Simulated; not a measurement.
# Cs4S4Mn2, r2SCAN: a self-consistent calculation at fixed positions

Program: an electronic-structure code (development build), plane waves with its own PAW datasets. The cell is a known structure type with other elements put in, at an estimated volume. It was generated, and needn't be a real material.

## Input

Lengths are in Å, energies in eV and positions fractional. Keys for the starting density, mixing and convergence are left out.

```yaml
crystal:
  lattice:
    - [0.0, 0.0, 6.607222]
    - [7.389154, 0.0, 0.0]
    - [3.694577, 6.890145, -3.303611]
  atoms:
    - { symbol: Cs, position: [0.14753, 0.19177, 0.29506] }
    - { symbol: Cs, position: [0.85247, 0.80823, 0.70494] }
    - { symbol: Cs, position: [0.35247, 0.48683, 0.70494] }
    - { symbol: Cs, position: [0.64753, 0.51317, 0.29506] }
    - { symbol: S, position: [0.89752, 0.29268, 0.79504] }
    - { symbol: S, position: [0.10248, 0.70732, 0.20496] }
    - { symbol: S, position: [0.60248, 0.08772, 0.20496] }
    - { symbol: S, position: [0.39752, 0.91228, 0.79504] }
    - { symbol: Mn, position: [0.25, 0.0, 0.0] }
    - { symbol: Mn, position: [0.75, 0.0, 0.0] }
kpoints:
  mp_grid: { grid: [3, 3, 3], shift: [0.0, 0.0, 0.5] }
magnetization:
  spin_polarized: false
scf:
  occupations: { method: fermi_dirac }
  lower_state_search: "off"
hamiltonian:
  pseudopotentials: { kind: paw }
  xc: r2scan
basis:
  ecutwfc: 500
```

## Result

- Free energy: -34179.4504 eV per cell, -3417.9450 eV per atom (its zero depends on the PAW datasets)
- Energy extrapolated to zero smearing: -34179.2273 eV per cell
- Valence electrons: 90
- k-points at the start of the run: 8
- Spin: not polarised

Electrons near each atom are the smooth valence density's integral over a sphere (radii in Å: Cs 1.40, S 1.32, Mn 1.40). The spheres may overlap, only waves up to 11 Å⁻¹ are summed, and the values aren't ionic charges.

| Atom | Electrons |
|---|---|
| Cs 1 | 6.69 |
| Cs 2 | 6.69 |
| Cs 3 | 6.69 |
| Cs 4 | 6.69 |
| S 5 | 5.24 |
| S 6 | 5.24 |
| S 7 | 5.24 |
| S 8 | 5.24 |
| Mn 9 | 13.99 |
| Mn 10 | 13.99 |

Long-wave Fourier components of the smooth valence density, as its integral over the cell times exp(-iG·r), in electrons:

| h k l | d, Å | Re | Im |
|---|---|---|---|
| 0 0 1 | 6.890 | 25.7 | 0.00 |
| 0 1 0 | 6.512 | 24.7 | 0.00 |
| 0 1 1 | 6.512 | 24.7 | 0.00 |
| 1 1 -1 | 4.007 | 1.08 | 0.00 |
| 1 -1 0 | 4.007 | 1.08 | 0.00 |
| 1 1 1 | 4.007 | -1.08 | 0.00 |
| 1 -1 -2 | 4.007 | -1.08 | 0.00 |
| 0 1 2 | 3.901 | 30.4 | 0.00 |
| 0 1 -1 | 3.901 | 30.4 | 0.00 |
| 0 2 1 | 3.695 | 5.11 | 0.00 |
| 0 0 2 | 3.445 | -1.79 | 0.00 |
| 2 0 -1 | 3.304 | 4.91 | 0.00 |
| 0 2 0 | 3.256 | 20.7 | 0.00 |
| 0 2 2 | 3.256 | 20.7 | 0.00 |

This state isn't known to be the ground state.
